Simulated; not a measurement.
# H2Ba2, a composed functional: a self-consistent calculation at fixed positions

Program: an electronic-structure code (development build), plane waves with its own PAW datasets. The cell is a known structure type with other elements put in, at an estimated volume, with no exact symmetry. It was generated, and needn't be a real material.

## Input

Lengths are in Å, energies in eV and positions fractional. Keys for the starting density, mixing and convergence are left out.

```yaml
crystal:
  lattice:
    - [4.79466056, -0.00246279, 0.02652837]
    - [2.40026196, -5.66891241, 0.06959316]
    - [-0.02153489, 0.03841286, -3.80777973]
  atoms:
    - { symbol: H, position: [0.490728, 0.930971, 0.248437] }
    - { symbol: H, position: [0.469403, 0.074124, 0.754629] }
    - { symbol: Ba, position: [0.834488, 0.351866, 0.216789] }
    - { symbol: Ba, position: [0.126761, 0.738636, 0.761191] }
kpoints:
  mp_grid: { grid: [4, 3, 5], shift: [0.0, 0.0, 0.5] }
magnetization:
  spin_polarized: false
scf:
  occupations: { method: fermi_dirac }
  lower_state_search: "off"
hamiltonian:
  pseudopotentials: { kind: paw }
  xc: { exchange: { rpw86: 0.22, pbe: 0.78 }, correlation: lda }
basis:
  ecutwfc: 420
```

## Result

- Free energy: -12083.3371 eV per cell, -3020.8343 eV per atom (its zero depends on the PAW datasets)
- Energy extrapolated to zero smearing: -12083.2841 eV per cell
- Valence electrons: 22
- k-points at the start of the run: 31
- Spin: not polarised

Electrons near each atom are the smooth valence density's integral over a sphere (radii in Å: H 0.66, Ba 1.40). The spheres may overlap, only waves up to 11 Å⁻¹ are summed, and the values aren't ionic charges.

| Atom | Electrons |
|---|---|
| H 1 | 0.57 |
| H 2 | 0.57 |
| Ba 3 | 7.43 |
| Ba 4 | 7.43 |

Long-wave Fourier components of the smooth valence density, as its integral over the cell times exp(-iG·r), in electrons:

| h k l | d, Å | Re | Im |
|---|---|---|---|
| 0 1 0 | 5.667 | -2.93 | 1.35 |
| 1 1 0 | 4.417 | 4.29 | -1.17 |
| 1 0 0 | 4.414 | 5.01 | 0.56 |
| 0 0 1 | 3.807 | 1.36 | 0.08 |
| 0 1 -1 | 3.190 | 5.43 | -2.32 |
| 0 1 1 | 3.131 | -6.13 | 1.54 |
| 1 2 0 | 2.969 | -6.95 | 2.77 |
| 1 -1 0 | 2.966 | -7.29 | -2.73 |
| 1 1 -1 | 2.910 | 6.16 | -1.25 |
| 1 0 -1 | 2.886 | -4.45 | -0.28 |
| 1 0 1 | 2.879 | 5.32 | 1.06 |
| 1 1 1 | 2.858 | -5.26 | 0.38 |
| 0 2 0 | 2.833 | -3.15 | 2.53 |
| 2 1 0 | 2.397 | 5.30 | 0.09 |

This state isn't known to be the ground state.
